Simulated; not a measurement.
# Ba2F6Cd2, a composed functional: a self-consistent calculation at fixed positions

Program: an electronic-structure code (development build), plane waves with its own PAW datasets. The cell is a known structure type with other elements put in, at an estimated volume. It was generated, and needn't be a real material.

## Input

Lengths are in Å, energies in eV and positions fractional. Keys for the starting density, mixing and convergence are left out.

```yaml
crystal:
  lattice:
    - [-3.009846, 4.246954, 3.037905]
    - [6.019691, 0.0, 0.0]
    - [3.009846, 4.246954, -3.037905]
  atoms:
    - { symbol: Ba, position: [0.2467, 0.9967, 0.2533] }
    - { symbol: Ba, position: [0.7533, 0.0033, 0.7467] }
    - { symbol: F, position: [0.2187, 0.5, 0.7187] }
    - { symbol: F, position: [0.7813, 0.0, 0.2813] }
    - { symbol: F, position: [0.7813, 0.5, 0.2813] }
    - { symbol: F, position: [0.2187, 0.0, 0.7187] }
    - { symbol: F, position: [0.6953, 0.4453, 0.8047] }
    - { symbol: F, position: [0.3047, 0.5547, 0.1953] }
    - { symbol: Cd, position: [0.5, 0.5, 0.5] }
    - { symbol: Cd, position: [0.0, 0.5, 0.0] }
kpoints:
  mp_grid: { grid: [4, 4, 4], shift: [0.5, 0.0, 0.5] }
magnetization:
  spin_polarized: false
scf:
  occupations: { method: fermi_dirac }
  lower_state_search: "off"
hamiltonian:
  pseudopotentials: { kind: paw }
  xc: { exchange: b88, correlation: pbe }
basis:
  ecutwfc: 420
```

## Result

- Free energy: -33357.7214 eV per cell, -3335.7721 eV per atom (its zero depends on the PAW datasets)
- Energy extrapolated to zero smearing: -33357.6513 eV per cell
- Valence electrons: 102
- k-points at the start of the run: 17
- Spin: not polarised

Electrons near each atom are the smooth valence density's integral over a sphere (radii in Å: Ba 1.40, F 0.96, Cd 1.40). The spheres may overlap, only waves up to 11 Å⁻¹ are summed, and the values aren't ionic charges.

| Atom | Electrons |
|---|---|
| Ba 1 | 7.37 |
| Ba 2 | 7.37 |
| F 3 | 6.73 |
| F 4 | 6.73 |
| F 5 | 6.73 |
| F 6 | 6.73 |
| F 7 | 6.74 |
| F 8 | 6.74 |
| Cd 9 | 19.09 |
| Cd 10 | 19.09 |

Long-wave Fourier components of the smooth valence density, as its integral over the cell times exp(-iG·r), in electrons:

| h k l | d, Å | Re | Im |
|---|---|---|---|
| 0 0 1 | 4.942 | -0.96 | 0.00 |
| 1 0 0 | 4.942 | 0.96 | 0.00 |
| 0 1 0 | 4.276 | -32.9 | 0.00 |
| 1 -1 -1 | 4.276 | -32.9 | 0.00 |
| 1 0 1 | 4.247 | 31.8 | 0.00 |
| 1 0 -1 | 3.038 | 20.7 | 0.00 |
| 0 1 2 | 3.013 | -23.6 | 0.00 |
| 1 -1 1 | 3.013 | -23.6 | 0.00 |
| 2 -1 0 | 3.013 | -23.6 | 0.00 |
| 1 1 1 | 3.013 | -23.6 | 0.00 |
| 1 -2 -1 | 3.010 | 23.0 | 0.00 |
| 1 -1 -2 | 2.584 | -6.60 | 0.00 |
| 2 -1 -1 | 2.584 | 6.60 | 0.00 |
| 0 1 -1 | 2.584 | -6.60 | 0.00 |

This state isn't known to be the ground state.
